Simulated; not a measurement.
# Sb2Se3, r2SCAN: a self-consistent calculation at fixed positions

Program: an electronic-structure code (development build), plane waves with its own PAW datasets. The cell is a known structure type with other elements put in, then strained and with its atoms displaced. It was generated, and needn't be a real material.

## Input

Lengths are in Å, energies in eV and positions fractional. Keys for the starting density, mixing and convergence are left out.

```yaml
crystal:
  lattice:
    - [2.059941, 3.525758, -0.023491]
    - [-1.995996, 3.488839, -0.009975]
    - [-0.053631, -2.384396, 9.874103]
  atoms:
    - { symbol: Sb, position: [0.368715, 0.36171, 0.151614] }
    - { symbol: Sb, position: [0.559947, 0.595114, 0.781476] }
    - { symbol: Se, position: [0.275202, 0.242414, 0.608578] }
    - { symbol: Se, position: [0.68547, 0.84701, 0.378761] }
    - { symbol: Se, position: [0.052062, 0.97128, 0.994903] }
kpoints:
  mp_grid: { grid: [5, 5, 2], shift: [0.0, 0.5, 0.0] }
magnetization:
  spin_polarized: false
scf:
  occupations: { method: fermi_dirac }
  lower_state_search: "off"
hamiltonian:
  pseudopotentials: { kind: paw }
  xc: r2scan
basis:
  ecutwfc: 500
```

## Result

- Free energy: -29432.1655 eV per cell, -5886.4331 eV per atom (its zero depends on the PAW datasets)
- Energy extrapolated to zero smearing: -29432.1467 eV per cell
- Valence electrons: 78
- k-points at the start of the run: 26
- Spin: not polarised

Electrons near each atom are the smooth valence density's integral over a sphere (radii in Å: Sb 1.40, Se 1.40). The spheres may overlap, only waves up to 11 Å⁻¹ are summed, and the values aren't ionic charges.

| Atom | Electrons |
|---|---|
| Sb 1 | 12.86 |
| Sb 2 | 12.93 |
| Se 3 | 14.87 |
| Se 4 | 14.71 |
| Se 5 | 15.02 |

Long-wave Fourier components of the smooth valence density, as its integral over the cell times exp(-iG·r), in electrons:

| h k l | d, Å | Re | Im |
|---|---|---|---|
| 0 0 1 | 9.863 | 3.16 | 1.84 |
| 0 0 2 | 4.931 | 2.16 | -5.31 |
| 1 0 0 | 3.509 | -11.1 | -8.18 |
| 1 1 -1 | 3.486 | 12.8 | -7.72 |
| 0 1 0 | 3.460 | 4.52 | -1.92 |
| 1 0 -1 | 3.450 | 4.78 | -4.98 |
| 1 1 0 | 3.405 | -7.20 | 3.54 |
| 0 1 -1 | 3.390 | -1.50 | 7.67 |
| 0 0 3 | 3.288 | 10.0 | -7.87 |
| 1 1 -2 | 3.180 | -6.65 | -0.98 |
| 1 0 1 | 3.179 | 15.3 | -6.73 |
| 0 1 1 | 3.152 | 3.69 | -5.35 |
| 1 0 -2 | 3.051 | 47.3 | -6.69 |
| 1 1 1 | 3.005 | 42.2 | 5.97 |

This state isn't known to be the ground state.
